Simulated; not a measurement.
# Pd3, PBE: a self-consistent calculation at fixed positions

Program: an electronic-structure code (development build), plane waves with its own PAW datasets. The cell is a crystal's, with a point defect. It was generated, and needn't be a real material.

## Input

Lengths are in Å, energies in eV and positions fractional. Keys for the starting density, mixing and convergence are left out.

```yaml
crystal:
  lattice:
    - [-0.025958, 3.935281, -0.020368]
    - [3.975285, -0.025958, -0.019788]
    - [1.994764, 1.975351, -4.004807]
  atoms:
    - { symbol: Pd, position: [0.745872, 0.217725, 0.496734] }
    - { symbol: Pd, position: [0.196783, 0.732129, 0.503189] }
    - { symbol: Pd, position: [0.509668, 0.483556, 0.996629] }
kpoints:
  mp_grid: { grid: [5, 5, 5], shift: [0.0, 0.5, 0.0] }
magnetization:
  spin_polarized: false
scf:
  occupations: { method: fermi_dirac }
  lower_state_search: "off"
hamiltonian:
  pseudopotentials: { kind: paw }
  xc: pbe
basis:
  ecutwfc: 420
```

## Result

- Free energy: -20917.0484 eV per cell, -6972.3495 eV per atom (its zero depends on the PAW datasets)
- Energy extrapolated to zero smearing: -20916.9549 eV per cell
- Valence electrons: 54
- k-points at the start of the run: 63
- Spin: not polarised

Electrons near each atom are the smooth valence density's integral over a sphere (radii in Å: Pd 1.40). The spheres may overlap, only waves up to 11 Å⁻¹ are summed, and the values aren't ionic charges.

| Atom | Electrons |
|---|---|
| Pd 1 | 17.10 |
| Pd 2 | 17.11 |
| Pd 3 | 17.08 |

Long-wave Fourier components of the smooth valence density, as its integral over the cell times exp(-iG·r), in electrons:

| h k l | d, Å | Re | Im |
|---|---|---|---|
| 0 0 1 | 3.984 | -13.8 | 0.29 |
| 0 1 1 | 3.571 | -14.6 | -1.89 |
| 1 0 1 | 3.543 | -16.4 | -0.11 |
| 0 1 0 | 3.543 | -11.7 | -1.15 |
| 1 0 0 | 3.514 | -8.96 | 1.51 |
| 1 -1 0 | 2.815 | -10.7 | -2.30 |
| 1 1 1 | 2.778 | -9.56 | -6.50 |
| 1 -1 1 | 2.300 | 26.4 | -0.88 |
| 1 -1 -1 | 2.299 | 26.2 | -1.26 |
| 1 1 2 | 2.295 | 25.7 | 6.65 |
| 1 1 0 | 2.264 | 25.2 | 6.15 |
| 0 1 2 | 2.219 | -6.94 | -1.00 |
| 1 0 2 | 2.212 | -6.54 | 0.51 |
| 0 1 -1 | 2.198 | -8.79 | -0.75 |

This state isn't known to be the ground state.
